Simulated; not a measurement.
# N6Mg6B2, a composed functional: a self-consistent calculation at fixed positions

Program: an electronic-structure code (development build), plane waves with its own PAW datasets. The cell is a known structure type with other elements put in, at an estimated volume, with no exact symmetry. It was generated, and needn't be a real material.

## Input

Lengths are in Å, energies in eV and positions fractional. Keys for the starting density, mixing and convergence are left out.

```yaml
crystal:
  lattice:
    - [1.7552433, 3.04608803, 0.00118548]
    - [-1.7620439, 3.0500194, -0.00311686]
    - [0.01946493, -0.00504425, 15.89466657]
  atoms:
    - { symbol: "N", position: [0.338847, 0.336654, 0.252708] }
    - { symbol: "N", position: [0.664856, 0.676251, 0.750413] }
    - { symbol: "N", position: [0.010055, 0.989889, 0.085787] }
    - { symbol: "N", position: [0.003369, 0.013534, 0.584198] }
    - { symbol: "N", position: [0.000384, 0.029091, 0.418854] }
    - { symbol: "N", position: [0.006423, 0.00856, 0.918211] }
    - { symbol: Mg, position: [0.323404, 0.355741, 0.12185] }
    - { symbol: Mg, position: [0.678667, 0.647028, 0.625753] }
    - { symbol: Mg, position: [0.33882, 0.322998, 0.3747] }
    - { symbol: Mg, position: [0.664813, 0.675579, 0.878987] }
    - { symbol: Mg, position: [0.028914, 0.000405, 0.251277] }
    - { symbol: Mg, position: [0.991538, 0.995223, 0.747721] }
    - { symbol: B, position: [0.014231, 0.999109, 0.996826] }
    - { symbol: B, position: [0.99545, 0.003286, 0.501724] }
kpoints:
  mp_grid: { grid: [6, 6, 2], shift: [0.0, 0.0, 0.5] }
magnetization:
  spin_polarized: false
scf:
  occupations: { method: fermi_dirac, width: 0.0289 }
  lower_state_search: "off"
hamiltonian:
  pseudopotentials: { kind: paw }
  xc:
    exchange: { pbe: { weight: 1.0, kappa: 1.24, mu: 0.2634 } }
    correlation: lyp
basis:
  ecutwfc: 420
```

## Result

- Free energy: -14260.0602 eV per cell, -1018.5757 eV per atom (its zero depends on the PAW datasets)
- Energy extrapolated to zero smearing: -14260.0602 eV per cell
- Valence electrons: 96
- k-points at the start of the run: 36
- Spin: not polarised

Electrons near each atom are the smooth valence density's integral over a sphere (radii in Å: N 1.02, Mg 1.40, B 1.15). The spheres may overlap, only waves up to 11 Å⁻¹ are summed, and the values aren't ionic charges.

| Atom | Electrons |
|---|---|
| N 1 | 5.04 |
| N 2 | 5.04 |
| N 3 | 5.14 |
| N 4 | 5.27 |
| N 5 | 5.24 |
| N 6 | 5.35 |
| Mg 7 | 9.52 |
| Mg 8 | 9.57 |
| Mg 9 | 9.61 |
| Mg 10 | 9.48 |
| Mg 11 | 9.63 |
| Mg 12 | 9.63 |
| B 13 | 4.54 |
| B 14 | 4.60 |

Long-wave Fourier components of the smooth valence density, as its integral over the cell times exp(-iG·r), in electrons:

| h k l | d, Å | Re | Im |
|---|---|---|---|
| 0 0 1 | 15.895 | 0.01 | 0.02 |
| 0 0 2 | 7.947 | -13.0 | -0.12 |
| 0 0 3 | 5.298 | 1.54 | 0.19 |
| 0 0 4 | 3.974 | -11.8 | 0.51 |
| 0 0 5 | 3.179 | -2.46 | 0.36 |
| 0 1 0 | 3.050 | 12.7 | -0.58 |
| 1 1 0 | 3.048 | 13.5 | -1.89 |
| 1 0 0 | 3.044 | 13.7 | -1.29 |
| 0 1 -1 | 2.996 | 23.1 | 1.70 |
| 1 1 -1 | 2.994 | -22.1 | 1.27 |
| 0 1 1 | 2.994 | -23.8 | 2.40 |
| 1 1 1 | 2.993 | 21.8 | 0.56 |
| 1 0 1 | 2.990 | -25.7 | -0.35 |
| 1 0 -1 | 2.988 | 25.2 | -1.14 |

This state isn't known to be the ground state.
